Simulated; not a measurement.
# Ni, PBE: a self-consistent calculation at fixed positions

Program: an electronic-structure code (development build), plane waves with its own PAW datasets. The system is an isolated atom, molecule or cluster in a periodic box.

## Input

Lengths are in Å, energies in eV and positions fractional. Keys for the starting density, mixing and convergence are left out.

```yaml
crystal:
  lattice:
    - [6.167051, 0.0, 0.0]
    - [0.0, 7.341392, 0.0]
    - [0.0, 0.0, 6.561325]
  atoms:
    - { symbol: Ni, position: [0.46474, 0.684046, 0.277308] }
kpoints:
  mp_grid: { grid: [1, 1, 1], shift: [0.0, 0.0, 0.0] }
magnetization:
  spin_polarized: false
scf:
  occupations: { method: fermi_dirac }
  lower_state_search: "off"
hamiltonian:
  pseudopotentials: { kind: paw }
  xc: pbe
basis:
  ecutwfc: 420
```

## Result

- Free energy: -5834.8498 eV per cell, -5834.8498 eV per atom (its zero depends on the PAW datasets)
- Energy extrapolated to zero smearing: -5834.6128 eV per cell
- Valence electrons: 18
- k-points at the start of the run: 1
- Spin: not polarised

Electrons near each atom are the smooth valence density's integral over a sphere (radii in Å: Ni 1.38). The spheres may overlap, only waves up to 11 Å⁻¹ are summed, and the values aren't ionic charges.

| Atom | Electrons |
|---|---|
| Ni 1 | 16.79 |

Long-wave Fourier components of the smooth valence density, as its integral over the cell times exp(-iG·r), in electrons:

| h k l | d, Å | Re | Im |
|---|---|---|---|
| 0 1 0 | 7.341 | -6.83 | 15.5 |
| 0 0 1 | 6.561 | -2.85 | -16.5 |
| 1 0 0 | 6.167 | -16.2 | -3.64 |
| 0 1 1 | 4.892 | 15.4 | 3.82 |
| 0 1 -1 | 4.892 | -13.3 | -8.80 |
| 1 1 0 | 4.722 | 9.36 | -12.7 |
| 1 -1 0 | 4.722 | 3.02 | 15.5 |
| 1 0 1 | 4.494 | -0.78 | 15.6 |
| 1 0 -1 | 4.494 | 5.97 | -14.4 |
| 1 1 1 | 3.833 | -13.3 | -6.68 |
| 1 1 -1 | 3.833 | 10.3 | 10.8 |
| 1 -1 1 | 3.833 | 13.9 | -5.31 |
| 1 -1 -1 | 3.833 | -14.9 | 0.32 |
| 0 2 0 | 3.671 | -9.96 | -10.9 |

This state isn't known to be the ground state.
